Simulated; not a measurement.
# Ni4Li2, PBE: a self-consistent calculation at fixed positions

Program: an electronic-structure code (development build), plane waves with its own PAW datasets. The cell is a known structure type with other elements put in, then strained and with its atoms displaced. It was generated, and needn't be a real material.

## Input

Lengths are in Å, energies in eV and positions fractional. Keys for the starting density, mixing and convergence are left out.

```yaml
crystal:
  lattice:
    - [0.106596, 3.276445, 3.174432]
    - [3.428244, 0.041177, 3.23985]
    - [3.287938, 3.201558, 0.181483]
  atoms:
    - { symbol: Ni, position: [0.622351, 0.629096, 0.632694] }
    - { symbol: Ni, position: [0.126725, 0.627889, 0.624337] }
    - { symbol: Ni, position: [0.636202, 0.619815, 0.127498] }
    - { symbol: Ni, position: [0.63464, 0.113045, 0.631457] }
    - { symbol: Li, position: [0.98614, 0.993408, 0.003525] }
    - { symbol: Li, position: [0.265455, 0.250824, 0.237049] }
kpoints:
  mp_grid: { grid: [5, 5, 5], shift: [0.5, 0.0, 0.5] }
magnetization:
  spin_polarized: false
scf:
  occupations: { method: fermi_dirac }
  lower_state_search: "off"
hamiltonian:
  pseudopotentials: { kind: paw }
  xc: pbe
basis:
  ecutwfc: 420
```

## Result

- Free energy: -23767.8973 eV per cell, -3961.3162 eV per atom (its zero depends on the PAW datasets)
- Energy extrapolated to zero smearing: -23767.8233 eV per cell
- Valence electrons: 78
- k-points at the start of the run: 63
- Spin: not polarised

Electrons near each atom are the smooth valence density's integral over a sphere (radii in Å: Ni 1.38, Li 1.40). The spheres may overlap, only waves up to 11 Å⁻¹ are summed, and the values aren't ionic charges.

| Atom | Electrons |
|---|---|
| Ni 1 | 18.01 |
| Ni 2 | 18.18 |
| Ni 3 | 18.28 |
| Ni 4 | 18.10 |
| Li 5 | 3.12 |
| Li 6 | 3.11 |

Long-wave Fourier components of the smooth valence density, as its integral over the cell times exp(-iG·r), in electrons:

| h k l | d, Å | Re | Im |
|---|---|---|---|
| 1 1 1 | 3.835 | -19.5 | -18.3 |
| 0 1 0 | 3.765 | -18.1 | 20.0 |
| 1 0 0 | 3.667 | -17.9 | 20.0 |
| 0 0 1 | 3.552 | -17.7 | 19.2 |
| 0 1 1 | 3.297 | -1.98 | -0.09 |
| 1 0 1 | 3.217 | -0.57 | 0.16 |
| 1 1 0 | 3.108 | -0.46 | 0.45 |
| 1 2 1 | 2.354 | 3.23 | -0.16 |
| 1 -1 0 | 2.317 | 3.25 | 0.72 |
| 1 1 2 | 2.288 | 3.25 | 1.24 |
| 2 1 1 | 2.278 | 3.03 | -1.42 |
| 0 1 -1 | 2.195 | 3.20 | -1.88 |
| 1 0 -1 | 2.179 | 3.06 | 1.17 |
| 1 2 2 | 2.018 | 15.5 | -17.0 |

This state isn't known to be the ground state.
